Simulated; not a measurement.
# S4Cs2Fe2, PBEsol +U: a self-consistent calculation at fixed positions

Program: an electronic-structure code (development build), plane waves with its own PAW datasets. The cell is strained, with displaced atoms. It was generated, and needn't be a real material.

## Input

Lengths are in Å, energies in eV and positions fractional. Keys for the starting density, mixing and convergence are left out.

```yaml
crystal:
  lattice:
    - [-0.023186, -0.002403, 5.581031]
    - [7.209158, 0.001662, -0.030502]
    - [3.617561, 6.103703, -2.808408]
  atoms:
    - { symbol: S, position: [0.018098, 0.244458, 0.977035] }
    - { symbol: S, position: [0.995682, 0.79278, 0.979714] }
    - { symbol: Cs, position: [0.306705, 0.698085, 0.66155] }
    - { symbol: Cs, position: [0.635727, 0.309243, 0.330303] }
    - { symbol: Fe, position: [0.259197, 0.00376, 0.039742] }
    - { symbol: Fe, position: [0.702935, 0.001458, 0.974787] }
    - { symbol: S, position: [0.627073, 0.845302, 0.273438] }
    - { symbol: S, position: [0.327839, 0.138783, 0.722883] }
kpoints:
  mp_grid: { grid: [4, 3, 3], shift: [0.0, 0.0, 0.0] }
magnetization:
  spin_polarized: false
scf:
  occupations: { method: gaussian, width: 0.1105 }
  lower_state_search: "off"
hamiltonian:
  pseudopotentials: { kind: paw }
  xc: pbesol
  hubbard:
    projectors: all-electron-ortho-atomic
    sites: [{ species: Fe, l: d, u_eff: 6.67 }]
basis:
  ecutwfc: 420
```

## Result

- Free energy: -23602.4820 eV per cell, -2950.3102 eV per atom (its zero depends on the PAW datasets)
- Energy extrapolated to zero smearing: -23602.4817 eV per cell
- Valence electrons: 74
- k-points at the start of the run: 19
- Spin: not polarised

Electrons near each atom are the smooth valence density's integral over a sphere (radii in Å: S 1.32, Cs 1.40, Fe 1.40). The spheres may overlap, only waves up to 11 Å⁻¹ are summed, and the values aren't ionic charges.

| Atom | Electrons |
|---|---|
| S 1 | 5.51 |
| S 2 | 5.36 |
| Cs 3 | 6.67 |
| Cs 4 | 6.67 |
| Fe 5 | 16.61 |
| Fe 6 | 16.03 |
| S 7 | 5.54 |
| S 8 | 5.45 |

Eigenvalues of the Hubbard occupation matrices (for one spin):

- Fe 5 3d: 0.30 0.50 0.65 0.97 0.98
- Fe 6 3d: 0.21 0.28 0.90 0.97 0.99

Long-wave Fourier components of the smooth valence density, as its integral over the cell times exp(-iG·r), in electrons:

| h k l | d, Å | Re | Im |
|---|---|---|---|
| 0 1 1 | 6.208 | 28.6 | -1.29 |
| 0 1 0 | 6.206 | 32.2 | -0.23 |
| 0 0 1 | 6.102 | 30.1 | -0.11 |
| 1 0 -1 | 5.077 | -2.22 | -3.25 |
| 1 0 0 | 5.074 | -6.92 | -2.87 |
| 1 -1 -1 | 4.431 | 4.55 | 1.17 |
| 1 1 0 | 4.395 | -2.49 | -0.55 |
| 0 2 1 | 3.604 | 32.1 | -0.67 |
| 1 -1 -2 | 3.587 | 4.53 | 0.59 |
| 1 -1 0 | 3.584 | -5.68 | -1.28 |
| 1 1 -1 | 3.567 | -3.44 | -0.56 |
| 1 1 1 | 3.566 | -10.3 | -0.77 |
| 0 1 2 | 3.543 | 26.0 | -2.46 |
| 0 1 -1 | 3.542 | 27.1 | -0.12 |

This state isn't known to be the ground state.
